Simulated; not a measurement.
# Bi2K6, a composed functional: a self-consistent calculation at fixed positions

Program: an electronic-structure code (development build), plane waves with its own PAW datasets. The cell matches entry 1010295 of the Crystallography Open Database, at 1.000 times its volume per atom.

## Input

Lengths are in Å, energies in eV and positions fractional. Keys for the starting density, mixing and convergence are left out.

```yaml
crystal:
  lattice:
    - [3.08922, 5.350682, 0.0]
    - [-3.08922, 5.350682, 0.0]
    - [0.0, 0.0, 10.93378]
  atoms:
    - { symbol: Bi, position: [0.3333, 0.3334, 0.25] }
    - { symbol: Bi, position: [0.6666, 0.6667, 0.75] }
    - { symbol: K, position: [0.0, 0.0, 0.25] }
    - { symbol: K, position: [0.0, 0.0, 0.75] }
    - { symbol: K, position: [0.3333, 0.3334, 0.583] }
    - { symbol: K, position: [0.6666, 0.6667, 0.083] }
    - { symbol: K, position: [0.3333, 0.3334, 0.917] }
    - { symbol: K, position: [0.6667, 0.6667, 0.417] }
kpoints:
  mp_grid: { grid: [4, 4, 2], shift: [0.0, 0.0, 0.5] }
magnetization:
  spin_polarized: false
scf:
  occupations: { method: cold, width: 0.1077 }
  lower_state_search: "off"
hamiltonian:
  pseudopotentials: { kind: paw }
  xc: { exchange: r2scan, correlation: pbe }
basis:
  ecutwfc: 500
```

## Result

- Free energy: -34077.8877 eV per cell, -4259.7360 eV per atom (its zero depends on the PAW datasets)
- Energy extrapolated to zero smearing: -34077.8877 eV per cell
- Valence electrons: 84
- k-points at the start of the run: 16
- Spin: not polarised

Electrons near each atom are the smooth valence density's integral over a sphere (radii in Å: Bi 1.40, K 1.40). The spheres may overlap, only waves up to 11 Å⁻¹ are summed, and the values aren't ionic charges.

| Atom | Electrons |
|---|---|
| Bi 1 | 12.88 |
| Bi 2 | 12.88 |
| K 3 | 7.85 |
| K 4 | 7.85 |
| K 5 | 7.83 |
| K 6 | 7.83 |
| K 7 | 7.83 |
| K 8 | 7.83 |

Long-wave Fourier components of the smooth valence density, as its integral over the cell times exp(-iG·r), in electrons:

| h k l | d, Å | Re | Im |
|---|---|---|---|
| 0 0 2 | 5.467 | -25.0 | 0.00 |
| 0 1 0 | 5.351 | -12.5 | 0.01 |
| 1 0 0 | 5.351 | -12.5 | -0.01 |
| 1 1 0 | 5.351 | -12.5 | 0.00 |
| 0 1 1 | 4.806 | -8.54 | 0.00 |
| 0 1 -1 | 4.806 | 8.54 | 0.00 |
| 1 0 1 | 4.806 | -8.54 | -0.01 |
| 1 0 -1 | 4.806 | 8.53 | 0.00 |
| 1 1 1 | 4.806 | 8.54 | 0.00 |
| 1 1 -1 | 4.806 | -8.54 | 0.00 |
| 0 1 2 | 3.824 | -8.30 | 0.00 |
| 0 1 -2 | 3.824 | -8.30 | 0.00 |
| 1 0 2 | 3.824 | -8.30 | 0.00 |
| 1 0 -2 | 3.824 | -8.30 | 0.00 |

This state isn't known to be the ground state.
